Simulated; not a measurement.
# Co3S2Ge2, PBEsol: a self-consistent calculation at fixed positions

Program: an electronic-structure code (development build), plane waves with its own PAW datasets. The cell is a known structure type with other elements put in, then strained and with its atoms displaced. It was generated, and needn't be a real material.

## Input

Lengths are in Å, energies in eV and positions fractional. Keys for the starting density, mixing and convergence are left out.

```yaml
crystal:
  lattice:
    - [2.455401, 4.208416, -0.096017]
    - [-2.786512, 4.399583, -0.107615]
    - [0.119843, -2.965356, 4.310465]
  atoms:
    - { symbol: Co, position: [0.002374, 0.004629, 0.500219] }
    - { symbol: Co, position: [0.500197, 0.989224, 0.486186] }
    - { symbol: Co, position: [0.006287, 0.513776, 0.506643] }
    - { symbol: S, position: [0.2694, 0.28671, 0.843731] }
    - { symbol: S, position: [0.729979, 0.725822, 0.169004] }
    - { symbol: Ge, position: [0.517797, 0.51253, 0.506676] }
    - { symbol: Ge, position: [0.998273, 0.016676, 0.013407] }
kpoints:
  mp_grid: { grid: [5, 4, 4], shift: [0.5, 0.0, 0.5] }
magnetization:
  spin_polarized: false
scf:
  occupations: { method: fermi_dirac }
  lower_state_search: "off"
hamiltonian:
  pseudopotentials: { kind: paw }
  xc: pbesol
basis:
  ecutwfc: 420
```

## Result

- Free energy: -25557.4711 eV per cell, -3651.0673 eV per atom (its zero depends on the PAW datasets)
- Energy extrapolated to zero smearing: -25557.3960 eV per cell
- Valence electrons: 91
- k-points at the start of the run: 40
- Spin: not polarised

Electrons near each atom are the smooth valence density's integral over a sphere (radii in Å: Co 1.39, S 1.32, Ge 1.40). The spheres may overlap, only waves up to 11 Å⁻¹ are summed, and the values aren't ionic charges.

| Atom | Electrons |
|---|---|
| Co 1 | 17.89 |
| Co 2 | 17.56 |
| Co 3 | 17.43 |
| S 4 | 5.85 |
| S 5 | 6.08 |
| Ge 6 | 12.92 |
| Ge 7 | 12.86 |

Long-wave Fourier components of the smooth valence density, as its integral over the cell times exp(-iG·r), in electrons:

| h k l | d, Å | Re | Im |
|---|---|---|---|
| 0 1 0 | 4.308 | 13.0 | 1.60 |
| 0 0 1 | 4.239 | -39.3 | -1.28 |
| 1 1 -1 | 4.124 | 12.7 | 0.66 |
| 1 0 0 | 4.068 | 13.4 | 0.59 |
| 0 1 -1 | 3.787 | 0.97 | -0.59 |
| 1 0 -1 | 3.613 | 1.20 | -1.06 |
| 1 1 0 | 3.484 | 1.11 | -2.52 |
| 1 -1 0 | 2.615 | 9.84 | 1.32 |
| 1 1 -2 | 2.613 | 8.79 | 1.11 |
| 1 2 -1 | 2.593 | 9.63 | 0.26 |
| 0 1 1 | 2.588 | 8.61 | -5.89 |
| 1 0 1 | 2.536 | 8.59 | -0.01 |
| 2 1 -1 | 2.435 | 8.58 | -2.61 |
| 0 2 -1 | 2.285 | -32.3 | 1.41 |

This state isn't known to be the ground state.
